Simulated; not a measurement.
# Si7Li7Ga7, r2SCAN: a self-consistent calculation at fixed positions

Program: an electronic-structure code (development build), plane waves with its own PAW datasets. The cell is a slab in vacuum. It was generated, and needn't be a real material.

## Input

Lengths are in Å, energies in eV and positions fractional. Keys for the starting density, mixing and convergence are left out.

```yaml
crystal:
  lattice:
    - [4.247486, 0.0, 0.0]
    - [2.099904, 3.680117, 0.0]
    - [0.0, 0.0, 38.88488617]
  atoms:
    - { symbol: Si, position: [0.691522, 0.802235, 0.25467971] }
    - { symbol: Si, position: [0.106581, 0.059094, 0.34504751] }
    - { symbol: Si, position: [0.407744, 0.387664, 0.42852431] }
    - { symbol: Si, position: [0.83222, 0.637338, 0.52020693] }
    - { symbol: Si, position: [0.140537, 0.000721, 0.60158501] }
    - { symbol: Si, position: [0.477359, 0.307862, 0.6952496] }
    - { symbol: Si, position: [0.887485, 0.64141, 0.78140607] }
    - { symbol: Li, position: [0.12881, 0.07624, 0.21859393] }
    - { symbol: Li, position: [0.485862, 0.378955, 0.30191321] }
    - { symbol: Li, position: [0.78211, 0.756684, 0.38531125] }
    - { symbol: Li, position: [0.08667, 0.062391, 0.47156687] }
    - { symbol: Li, position: [0.49799, 0.347272, 0.56778048] }
    - { symbol: Li, position: [0.804682, 0.639558, 0.64952735] }
    - { symbol: Li, position: [0.183766, 0.95422, 0.73796786] }
    - { symbol: Ga, position: [0.403913, 0.429316, 0.23138912] }
    - { symbol: Ga, position: [0.727379, 0.650232, 0.32238606] }
    - { symbol: Ga, position: [0.153355, 0.035623, 0.41065886] }
    - { symbol: Ga, position: [0.464024, 0.379373, 0.49939124] }
    - { symbol: Ga, position: [0.776501, 0.718637, 0.58436076] }
    - { symbol: Ga, position: [0.126037, 0.98602, 0.66986956] }
    - { symbol: Ga, position: [0.527532, 0.244953, 0.75732047] }
kpoints:
  mp_grid: { grid: [5, 5, 1], shift: [0.5, 0.0, 0.0] }
magnetization:
  spin_polarized: false
scf:
  occupations: { method: fermi_dirac }
  lower_state_search: "off"
hamiltonian:
  pseudopotentials: { kind: paw }
  xc: r2scan
efield:
  axis: 3
  dipole_correction: true
  amplitude: -0.069
basis:
  ecutwfc: 500
```

## Result

- Free energy: -32440.5090 eV per cell, -1544.7861 eV per atom (its zero depends on the PAW datasets)
- Energy extrapolated to zero smearing: -32440.4132 eV per cell
- Valence electrons: 140
- k-points at the start of the run: 13
- Spin: not polarised

Electrons near each atom are the smooth valence density's integral over a sphere (radii in Å: Si 1.40, Li 1.40, Ga 1.40). The spheres may overlap, only waves up to 11 Å⁻¹ are summed, and the values aren't ionic charges.

| Atom | Electrons |
|---|---|
| Si 1 | 3.17 |
| Si 2 | 3.25 |
| Si 3 | 3.21 |
| Si 4 | 3.23 |
| Si 5 | 3.25 |
| Si 6 | 3.19 |
| Si 7 | 2.98 |
| Li 8 | 2.80 |
| Li 9 | 3.00 |
| Li 10 | 2.83 |
| Li 11 | 2.77 |
| Li 12 | 2.89 |
| Li 13 | 2.79 |
| Li 14 | 2.84 |
| Ga 15 | 12.12 |
| Ga 16 | 12.23 |
| Ga 17 | 12.30 |
| Ga 18 | 12.16 |
| Ga 19 | 12.31 |
| Ga 20 | 12.13 |
| Ga 21 | 12.21 |

Long-wave Fourier components of the smooth valence density, as its integral over the cell times exp(-iG·r), in electrons:

| h k l | d, Å | Re | Im |
|---|---|---|---|
| 0 0 1 | 38.885 | -68.8 | -0.72 |
| 0 0 2 | 19.442 | -23.8 | -1.66 |
| 0 0 3 | 12.962 | 12.5 | 1.28 |
| 0 0 4 | 9.721 | 18.8 | 1.20 |
| 0 0 5 | 7.777 | 5.05 | 1.55 |
| 0 0 6 | 6.481 | -14.4 | -3.68 |
| 0 0 7 | 5.555 | -12.3 | -1.97 |
| 0 0 8 | 4.861 | 4.92 | 2.57 |
| 0 0 9 | 4.321 | 20.9 | 6.45 |
| 0 0 10 | 3.889 | 9.18 | -2.41 |
| 1 0 0 | 3.689 | -13.2 | -1.80 |
| 0 1 0 | 3.680 | -2.56 | -4.34 |
| 1 0 1 | 3.673 | -2.50 | 3.46 |
| 1 0 -1 | 3.673 | 0.90 | -6.02 |

This state isn't known to be the ground state.
